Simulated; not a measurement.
# Rh3Al6Li3Os2Ga4, r2SCAN: a self-consistent calculation at fixed positions

Program: an electronic-structure code (development build), plane waves with its own PAW datasets. The cell is a stack of two films. It was generated, and needn't be a real material.

## Input

Lengths are in Å, energies in eV and positions fractional. Keys for the starting density, mixing and convergence are left out.

```yaml
crystal:
  lattice:
    - [4.466633, 0.013752, 0.003249]
    - [-2.214517, 3.84497, 0.028182]
    - [0.010565, 0.112002, 14.668154]
  atoms:
    - { symbol: Rh, position: [0.841505, 0.342563, 0.136918] }
    - { symbol: Rh, position: [0.548183, 0.701279, 0.331773] }
    - { symbol: Rh, position: [0.165357, 0.991648, 0.550499] }
    - { symbol: Al, position: [0.213979, 0.060935, 0.08754] }
    - { symbol: Al, position: [0.893063, 0.366141, 0.291217] }
    - { symbol: Al, position: [0.543859, 0.68842, 0.504053] }
    - { symbol: Al, position: [0.548286, 0.689422, 0.179845] }
    - { symbol: Al, position: [0.15445, 0.046249, 0.409038] }
    - { symbol: Al, position: [0.829117, 0.372805, 0.611466] }
    - { symbol: Li, position: [0.560133, 0.684621, 0.04015] }
    - { symbol: Li, position: [0.218941, 0.008386, 0.232269] }
    - { symbol: Li, position: [0.879682, 0.363571, 0.448936] }
    - { symbol: Os, position: [0.971751, 0.249931, 0.729142] }
    - { symbol: Os, position: [0.613667, 0.820631, 0.898705] }
    - { symbol: Ga, position: [0.671367, 0.553744, 0.731754] }
    - { symbol: Ga, position: [0.380073, 0.930579, 0.729674] }
    - { symbol: Ga, position: [0.900719, 0.46724, 0.8961] }
    - { symbol: Ga, position: [0.18878, 0.081163, 0.902946] }
kpoints:
  mp_grid: { grid: [5, 5, 2], shift: [0.5, 0.5, 0.5] }
magnetization:
  spin_polarized: false
scf:
  occupations: { method: gaussian, width: 0.2644 }
  lower_state_search: "off"
hamiltonian:
  pseudopotentials: { kind: paw }
  xc: r2scan
basis:
  ecutwfc: 500
```

## Result

- Free energy: -61058.5190 eV per cell, -3392.1399 eV per atom (its zero depends on the PAW datasets)
- Energy extrapolated to zero smearing: -61058.4005 eV per cell
- Valence electrons: 162
- k-points at the start of the run: 25
- Spin: not polarised

Electrons near each atom are the smooth valence density's integral over a sphere (radii in Å: Rh 1.40, Al 1.40, Li 1.40, Os 1.40, Ga 1.40). The spheres may overlap, only waves up to 11 Å⁻¹ are summed, and the values aren't ionic charges.

| Atom | Electrons |
|---|---|
| Rh 1 | 16.54 |
| Rh 2 | 16.58 |
| Rh 3 | 16.62 |
| Al 4 | 2.17 |
| Al 5 | 2.46 |
| Al 6 | 2.21 |
| Al 7 | 2.61 |
| Al 8 | 2.72 |
| Al 9 | 3.42 |
| Li 10 | 3.74 |
| Li 11 | 3.29 |
| Li 12 | 3.28 |
| Os 13 | 15.48 |
| Os 14 | 15.16 |
| Ga 15 | 12.71 |
| Ga 16 | 12.60 |
| Ga 17 | 12.46 |
| Ga 18 | 12.62 |

Long-wave Fourier components of the smooth valence density, as its integral over the cell times exp(-iG·r), in electrons:

| h k l | d, Å | Re | Im |
|---|---|---|---|
| 0 0 1 | 14.667 | 10.8 | 32.3 |
| 0 0 2 | 7.333 | -20.6 | 12.6 |
| 0 0 3 | 4.889 | -6.11 | 3.51 |
| 1 0 0 | 3.877 | 3.86 | 12.2 |
| 0 1 0 | 3.851 | 4.88 | 1.64 |
| 1 -1 0 | 3.851 | -1.53 | 0.18 |
| 1 0 1 | 3.757 | 9.48 | 23.8 |
| 1 0 -1 | 3.740 | -2.55 | 8.04 |
| 0 1 1 | 3.739 | -5.81 | 5.12 |
| 1 -1 -1 | 3.730 | -20.9 | 5.56 |
| 1 -1 1 | 3.719 | -1.14 | 6.37 |
| 0 1 -1 | 3.711 | -13.7 | -18.8 |
| 0 0 4 | 3.667 | -9.26 | 14.4 |
| 1 0 2 | 3.440 | 8.63 | -25.7 |

This state isn't known to be the ground state.
